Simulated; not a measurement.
# K2F6CuNa, r2SCAN: a self-consistent calculation at fixed positions

Program: an electronic-structure code (development build), plane waves with its own PAW datasets. The cell is a known structure type with other elements put in, at an estimated volume. It was generated, and needn't be a real material.

## Input

Lengths are in Å, energies in eV and positions fractional. Keys for the starting density, mixing and convergence are left out.

```yaml
crystal:
  lattice:
    - [0.0, 4.13474668, 4.13474668]
    - [4.13474668, 0.0, 4.13474668]
    - [4.13474668, 4.13474668, 0.0]
  atoms:
    - { symbol: K, position: [0.25, 0.25, 0.25], spin: 0.0 }
    - { symbol: K, position: [0.75, 0.75, 0.75], spin: 0.0 }
    - { symbol: F, position: [0.762, 0.238, 0.238], spin: 0.0 }
    - { symbol: F, position: [0.238, 0.762, 0.238], spin: 0.0 }
    - { symbol: F, position: [0.238, 0.762, 0.762], spin: 0.0 }
    - { symbol: F, position: [0.762, 0.238, 0.762], spin: 0.0 }
    - { symbol: F, position: [0.238, 0.238, 0.762], spin: 0.0 }
    - { symbol: F, position: [0.762, 0.762, 0.238], spin: 0.0 }
    - { symbol: Cu, position: [0.0, 0.0, 0.0], spin: 1.0 }
    - { symbol: Na, position: [0.5, 0.5, 0.5], spin: 0.0 }
kpoints:
  mp_grid: { grid: [4, 4, 4], shift: [0.0, 0.0, 0.0] }
magnetization:
  spin_polarized: true
scf:
  occupations: { method: fermi_dirac }
hamiltonian:
  pseudopotentials: { kind: paw }
  xc: r2scan
basis:
  ecutwfc: 500
```

## Result

- Free energy: -16071.6763 eV per cell, -1607.1676 eV per atom (its zero depends on the PAW datasets)
- Energy extrapolated to zero smearing: -16071.6762 eV per cell
- Valence electrons: 88
- k-points at the start of the run: 8
- Spin: collinear
- Total spin moment of the cell: about 2.0 μB

Electrons near each atom are the smooth valence density's integral over a sphere (radii in Å: K 1.40, F 0.96, Cu 1.40, Na 1.40). The spheres may overlap, only waves up to 11 Å⁻¹ are summed, and the values aren't ionic charges. The spin moments are the program's own, from other spheres that don't overlap.

| Atom | Electrons | Spin moment, μB |
|---|---|---|
| K 1 | 7.82 | 0.00 |
| K 2 | 7.82 | 0.00 |
| F 3 | 6.70 | 0.14 |
| F 4 | 6.70 | 0.14 |
| F 5 | 6.70 | 0.14 |
| F 6 | 6.70 | 0.14 |
| F 7 | 6.70 | 0.14 |
| F 8 | 6.70 | 0.14 |
| Cu 9 | 18.85 | 1.18 |
| Na 10 | 8.68 | 0.01 |

Long-wave Fourier components of the smooth valence density, as its integral over the cell times exp(-iG·r), in electrons:

| h k l | d, Å | Re | Im |
|---|---|---|---|
| 0 0 1 | 4.774 | 11.7 | 0.00 |
| 0 1 0 | 4.774 | 11.7 | 0.00 |
| 1 0 0 | 4.774 | 11.7 | 0.00 |
| 1 1 1 | 4.774 | 11.7 | 0.00 |
| 0 1 1 | 4.135 | 23.3 | 0.00 |
| 1 0 1 | 4.135 | 23.3 | 0.00 |
| 1 1 0 | 4.135 | 23.3 | 0.00 |
| 1 2 1 | 2.924 | 19.8 | 0.00 |
| 2 1 1 | 2.924 | 19.8 | 0.00 |
| 0 1 -1 | 2.924 | 19.8 | 0.00 |
| 1 0 -1 | 2.924 | 19.8 | 0.00 |
| 1 1 2 | 2.924 | 19.8 | 0.00 |
| 1 -1 0 | 2.924 | 19.8 | 0.00 |
| 1 1 -1 | 2.493 | 6.13 | 0.00 |

This state isn't known to be the ground state.
